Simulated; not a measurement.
# Na3SO4FCa8N2, r2SCAN: a self-consistent calculation at fixed positions

Program: an electronic-structure code (development build), plane waves with its own PAW datasets. The cell is a stack of two films. It was generated, and needn't be a real material.

## Input

Lengths are in Å, energies in eV and positions fractional. Keys for the starting density, mixing and convergence are left out.

```yaml
crystal:
  lattice:
    - [4.947461, 0.040564, 0.004302]
    - [-0.098343, 6.997482, 0.027211]
    - [0.009616, 0.04359, 11.021929]
  atoms:
    - { symbol: Na, position: [0.021541, 0.027181, 0.213436] }
    - { symbol: Na, position: [0.545994, 0.77594, 0.058633] }
    - { symbol: Na, position: [0.048069, 0.547104, 0.206182] }
    - { symbol: S, position: [0.020664, 0.764839, 0.058445] }
    - { symbol: O, position: [0.844086, 0.591153, 0.048135] }
    - { symbol: O, position: [0.196474, 0.272201, 0.265579] }
    - { symbol: O, position: [0.851559, 0.963342, 0.051033] }
    - { symbol: O, position: [0.197306, 0.787559, 0.168362] }
    - { symbol: F, position: [0.531272, 0.25875, 0.054916] }
    - { symbol: Ca, position: [0.997949, 0.014388, 0.585366] }
    - { symbol: Ca, position: [0.004119, 0.532162, 0.888211] }
    - { symbol: Ca, position: [0.530834, 0.771974, 0.404441] }
    - { symbol: Ca, position: [0.514004, 0.256505, 0.734755] }
    - { symbol: Ca, position: [0.508379, 0.26472, 0.412446] }
    - { symbol: Ca, position: [0.497388, 0.772493, 0.727136] }
    - { symbol: "N", position: [0.521259, 0.026825, 0.568714] }
    - { symbol: "N", position: [0.528882, 0.534068, 0.894427] }
    - { symbol: Ca, position: [0.000911, 0.520145, 0.556655] }
    - { symbol: Ca, position: [0.99937, 0.024367, 0.897634] }
kpoints:
  mp_grid: { grid: [4, 3, 2], shift: [0.0, 0.5, 0.0] }
magnetization:
  spin_polarized: false
scf:
  occupations: { method: fermi_dirac }
  lower_state_search: "off"
hamiltonian:
  pseudopotentials: { kind: paw }
  xc: r2scan
basis:
  ecutwfc: 500
```

## Result

- Free energy: -23794.8713 eV per cell, -1252.3616 eV per atom (its zero depends on the PAW datasets)
- Energy extrapolated to zero smearing: -23794.7478 eV per cell
- Valence electrons: 154
- k-points at the start of the run: 14
- Spin: not polarised

Electrons near each atom are the smooth valence density's integral over a sphere (radii in Å: Na 1.40, S 1.32, O 0.95, F 0.96, Ca 1.40, N 1.02). The spheres may overlap, only waves up to 11 Å⁻¹ are summed, and the values aren't ionic charges.

| Atom | Electrons |
|---|---|
| Na 1 | 9.04 |
| Na 2 | 9.09 |
| Na 3 | 9.17 |
| S 4 | 8.46 |
| O 5 | 6.02 |
| O 6 | 5.55 |
| O 7 | 5.94 |
| O 8 | 6.02 |
| F 9 | 6.61 |
| Ca 10 | 8.54 |
| Ca 11 | 8.86 |
| Ca 12 | 8.41 |
| Ca 13 | 8.49 |
| Ca 14 | 8.56 |
| Ca 15 | 8.54 |
| N 16 | 4.74 |
| N 17 | 4.57 |
| Ca 18 | 8.44 |
| Ca 19 | 8.92 |

Long-wave Fourier components of the smooth valence density, as its integral over the cell times exp(-iG·r), in electrons:

| h k l | d, Å | Re | Im |
|---|---|---|---|
| 0 0 1 | 11.022 | 16.9 | -5.50 |
| 0 1 0 | 6.998 | 4.21 | 12.2 |
| 0 1 1 | 5.929 | -1.97 | 13.5 |
| 0 1 -1 | 5.887 | -8.12 | 15.1 |
| 0 0 2 | 5.511 | 9.47 | -15.4 |
| 1 0 0 | 4.947 | 6.36 | 1.64 |
| 1 0 1 | 4.517 | 4.34 | -5.45 |
| 1 0 -1 | 4.511 | 23.1 | 18.6 |
| 0 1 2 | 4.346 | 10.9 | -2.99 |
| 0 1 -2 | 4.313 | -8.96 | 19.9 |
| 1 -1 0 | 4.051 | 3.72 | -4.90 |
| 1 1 0 | 4.029 | -3.71 | 8.19 |
| 1 -1 -1 | 3.806 | 8.37 | -2.80 |
| 1 -1 1 | 3.799 | 7.27 | -7.35 |

This state isn't known to be the ground state.
